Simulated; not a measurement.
# LuZn12, a composed functional: a self-consistent calculation at fixed positions

Program: an electronic-structure code (development build), plane waves with its own PAW datasets. The cell is a known structure type with other elements put in, at an estimated volume. It was generated, and needn't be a real material.

## Input

Lengths are in Å, energies in eV and positions fractional. Keys for the starting density, mixing and convergence are left out.

```yaml
crystal:
  lattice:
    - [0.0, 0.0, 5.232468]
    - [4.456965, -4.456965, 2.616234]
    - [4.456965, 4.456965, -2.616234]
  atoms:
    - { symbol: Lu, position: [0.0, 0.0, 0.0] }
    - { symbol: Zn, position: [0.5, 0.0, 0.5] }
    - { symbol: Zn, position: [0.5, 0.5, 0.0] }
    - { symbol: Zn, position: [0.0, 0.0, 0.5] }
    - { symbol: Zn, position: [0.0, 0.5, 0.0] }
    - { symbol: Zn, position: [0.5, 0.777, 0.777] }
    - { symbol: Zn, position: [0.277, 0.223, 0.777] }
    - { symbol: Zn, position: [0.5, 0.223, 0.223] }
    - { symbol: Zn, position: [0.723, 0.777, 0.223] }
    - { symbol: Zn, position: [0.0, 0.361, 0.361] }
    - { symbol: Zn, position: [0.361, 0.639, 0.361] }
    - { symbol: Zn, position: [0.0, 0.639, 0.639] }
    - { symbol: Zn, position: [0.639, 0.361, 0.639] }
kpoints:
  mp_grid: { grid: [4, 3, 3], shift: [0.0, 0.5, 0.5] }
magnetization:
  spin_polarized: false
scf:
  occupations: { method: fermi_dirac }
  lower_state_search: "off"
hamiltonian:
  pseudopotentials: { kind: paw }
  xc:
    exchange: { pbe: { weight: 1.0, kappa: 0.817, mu: 0.2244 } }
    correlation: { pbe: { weight: 1.0, beta: 0.0872 } }
basis:
  ecutwfc: 420
```

## Result

- Free energy: -54536.6902 eV per cell, -4195.1300 eV per atom (its zero depends on the PAW datasets)
- Energy extrapolated to zero smearing: -54536.6305 eV per cell
- Valence electrons: 169
- k-points at the start of the run: 14
- Spin: not polarised

Electrons near each atom are the smooth valence density's integral over a sphere (radii in Å: Lu 1.40, Zn 1.40). The spheres may overlap, only waves up to 11 Å⁻¹ are summed, and the values aren't ionic charges.

| Atom | Electrons |
|---|---|
| Lu 1 | 22.67 |
| Zn 2 | 11.41 |
| Zn 3 | 11.41 |
| Zn 4 | 11.41 |
| Zn 5 | 11.41 |
| Zn 6 | 11.34 |
| Zn 7 | 11.34 |
| Zn 8 | 11.34 |
| Zn 9 | 11.34 |
| Zn 10 | 11.25 |
| Zn 11 | 11.25 |
| Zn 12 | 11.25 |
| Zn 13 | 11.25 |

Long-wave Fourier components of the smooth valence density, as its integral over the cell times exp(-iG·r), in electrons:

| h k l | d, Å | Re | Im |
|---|---|---|---|
| 0 0 1 | 6.303 | 1.83 | 0.00 |
| 0 1 0 | 6.303 | 1.83 | 0.00 |
| 1 0 0 | 4.513 | 4.29 | 0.00 |
| 1 0 -1 | 4.513 | 4.30 | 0.00 |
| 1 1 0 | 4.513 | 4.30 | 0.00 |
| 1 1 -1 | 4.513 | 4.30 | 0.00 |
| 0 1 1 | 4.457 | -1.84 | 0.00 |
| 0 1 -1 | 4.457 | -1.85 | 0.00 |
| 1 0 1 | 3.171 | 16.9 | 0.00 |
| 1 0 -2 | 3.171 | 16.9 | 0.00 |
| 1 1 1 | 3.171 | 16.9 | 0.00 |
| 1 1 -2 | 3.171 | 16.9 | 0.00 |
| 1 2 0 | 3.171 | 16.9 | 0.00 |
| 1 2 -1 | 3.171 | 16.9 | 0.00 |

This state isn't known to be the ground state.
